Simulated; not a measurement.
# Ga4H4Sn4Ba4, a composed functional: a self-consistent calculation at fixed positions

Program: an electronic-structure code (development build), plane waves with its own PAW datasets. The cell is a slab in vacuum. It was generated, and needn't be a real material.

## Input

Lengths are in Å, energies in eV and positions fractional. Keys for the starting density, mixing and convergence are left out.

```yaml
crystal:
  lattice:
    - [7.086808, 0.0, 0.0]
    - [2.567306, 6.734376, 0.0]
    - [0.0, 0.0, 24.15158462]
  atoms:
    - { symbol: Ga, position: [0.821038, 0.487734, 0.36228099] }
    - { symbol: Ga, position: [0.251885, 0.908192, 0.44519042] }
    - { symbol: Ga, position: [0.705132, 0.356436, 0.53442064] }
    - { symbol: Ga, position: [0.133937, 0.766219, 0.61427383] }
    - { symbol: H, position: [0.958671, 0.619958, 0.39156346] }
    - { symbol: H, position: [0.38339, 0.058013, 0.47439488] }
    - { symbol: H, position: [0.836741, 0.483137, 0.55410489] }
    - { symbol: H, position: [0.281065, 0.901173, 0.64403638] }
    - { symbol: Sn, position: [0.4389, 0.76074, 0.35194378] }
    - { symbol: Sn, position: [0.874787, 0.169348, 0.43662008] }
    - { symbol: Sn, position: [0.303909, 0.618169, 0.51898341] }
    - { symbol: Sn, position: [0.725046, 0.055878, 0.61125274] }
    - { symbol: Ba, position: [0.324531, 0.342124, 0.40112911] }
    - { symbol: Ba, position: [0.786801, 0.741904, 0.48310752] }
    - { symbol: Ba, position: [0.206502, 0.189315, 0.5718148] }
    - { symbol: Ba, position: [0.647398, 0.611479, 0.64805622] }
kpoints:
  mp_grid: { grid: [3, 3, 1], shift: [0.5, 0.0, 0.0] }
magnetization:
  spin_polarized: false
scf:
  occupations: { method: fermi_dirac }
  lower_state_search: "off"
hamiltonian:
  pseudopotentials: { kind: paw }
  xc: { exchange: b88, correlation: pbe }
efield:
  axis: 3
  dipole_correction: true
basis:
  ecutwfc: 420
```

## Result

- Free energy: -63308.0638 eV per cell, -3956.7540 eV per atom (its zero depends on the PAW datasets)
- Energy extrapolated to zero smearing: -63307.9363 eV per cell
- Valence electrons: 152
- k-points at the start of the run: 5
- Spin: not polarised

Electrons near each atom are the smooth valence density's integral over a sphere (radii in Å: Ga 1.40, H 0.66, Sn 1.40, Ba 1.40). The spheres may overlap, only waves up to 11 Å⁻¹ are summed, and the values aren't ionic charges.

| Atom | Electrons |
|---|---|
| Ga 1 | 11.92 |
| Ga 2 | 12.10 |
| Ga 3 | 12.15 |
| Ga 4 | 11.93 |
| H 5 | 0.66 |
| H 6 | 0.65 |
| H 7 | 0.71 |
| H 8 | 0.64 |
| Sn 9 | 12.22 |
| Sn 10 | 12.27 |
| Sn 11 | 12.36 |
| Sn 12 | 12.21 |
| Ba 13 | 7.35 |
| Ba 14 | 7.37 |
| Ba 15 | 7.35 |
| Ba 16 | 7.34 |

Long-wave Fourier components of the smooth valence density, as the integral over the cell of the density times exp(-iG·r), in electrons:

| h k l | d, Å | Re | Im |
|---|---|---|---|
| 0 0 1 | 24.152 | -124 | -3.17 |
| 0 0 2 | 12.076 | 58.7 | 2.96 |
| 0 0 3 | 8.050 | 3.36 | 0.49 |
| 0 1 0 | 6.734 | -5.97 | 13.6 |
| 1 0 0 | 6.622 | -2.76 | 4.90 |
| 0 1 1 | 6.487 | 2.87 | 0.86 |
| 0 1 -1 | 6.487 | 3.86 | -15.2 |
| 1 0 1 | 6.386 | -3.39 | 1.28 |
| 1 0 -1 | 6.386 | 3.31 | -5.26 |
| 0 0 4 | 6.038 | -31.3 | -3.46 |
| 1 1 0 | 5.885 | 32.0 | -20.8 |
| 0 1 2 | 5.882 | 3.01 | -14.7 |
| 0 1 -2 | 5.882 | -0.34 | 2.67 |
| 1 0 2 | 5.806 | 9.31 | -6.84 |

This state isn't known to be the ground state.
